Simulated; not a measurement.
# Pd2F4, PBEsol: a self-consistent calculation at fixed positions

Program: an electronic-structure code (development build), plane waves with its own PAW datasets. The cell matches entry 2310524 of the Crystallography Open Database, at 1.018 times its volume per atom.

## Input

Lengths are in Å, energies in eV and positions fractional. Keys for the starting density, mixing and convergence are left out.

```yaml
crystal:
  lattice:
    - [4.985224, 0.0, 0.0]
    - [0.0, 4.985224, 0.0]
    - [0.0, 0.0, 3.408984]
  atoms:
    - { symbol: Pd, position: [0.0, 0.0, 0.0] }
    - { symbol: Pd, position: [0.5, 0.5, 0.5] }
    - { symbol: F, position: [0.31, 0.31, 0.0] }
    - { symbol: F, position: [0.19, 0.81, 0.5] }
    - { symbol: F, position: [0.69, 0.69, 0.0] }
    - { symbol: F, position: [0.81, 0.19, 0.5] }
kpoints:
  mp_grid: { grid: [4, 4, 5], shift: [0.5, 0.5, 0.0] }
magnetization:
  spin_polarized: false
scf:
  occupations: { method: fermi_dirac }
  lower_state_search: "off"
hamiltonian:
  pseudopotentials: { kind: paw }
  xc: pbesol
basis:
  ecutwfc: 420
```

## Result

- Free energy: -17009.9925 eV per cell, -2834.9987 eV per atom (its zero depends on the PAW datasets)
- Energy extrapolated to zero smearing: -17009.9245 eV per cell
- Valence electrons: 64
- k-points at the start of the run: 9
- Spin: not polarised

Electrons near each atom are the smooth valence density's integral over a sphere (radii in Å: Pd 1.40, F 0.96). The spheres may overlap, only waves up to 11 Å⁻¹ are summed, and the values aren't ionic charges.

| Atom | Electrons |
|---|---|
| Pd 1 | 17.01 |
| Pd 2 | 17.01 |
| F 3 | 6.63 |
| F 4 | 6.63 |
| F 5 | 6.63 |
| F 6 | 6.63 |

Long-wave Fourier components of the smooth valence density, as its integral over the cell times exp(-iG·r), in electrons:

| h k l | d, Å | Re | Im |
|---|---|---|---|
| 1 1 0 | 3.525 | 28.7 | 0.00 |
| 1 -1 0 | 3.525 | 28.7 | 0.00 |
| 0 1 1 | 2.814 | 14.3 | 0.00 |
| 0 1 -1 | 2.814 | 14.3 | 0.00 |
| 1 0 1 | 2.814 | 14.3 | 0.00 |
| 1 0 -1 | 2.814 | 14.3 | 0.00 |
| 0 2 0 | 2.493 | 5.61 | 0.00 |
| 2 0 0 | 2.493 | 5.61 | 0.00 |
| 1 1 1 | 2.450 | -16.4 | 0.00 |
| 1 1 -1 | 2.450 | -16.4 | 0.00 |
| 1 -1 1 | 2.450 | 16.4 | 0.00 |
| 1 -1 -1 | 2.450 | 16.4 | 0.00 |
| 1 2 0 | 2.229 | 11.2 | 0.00 |
| 1 -2 0 | 2.229 | -11.2 | 0.00 |

This state isn't known to be the ground state.
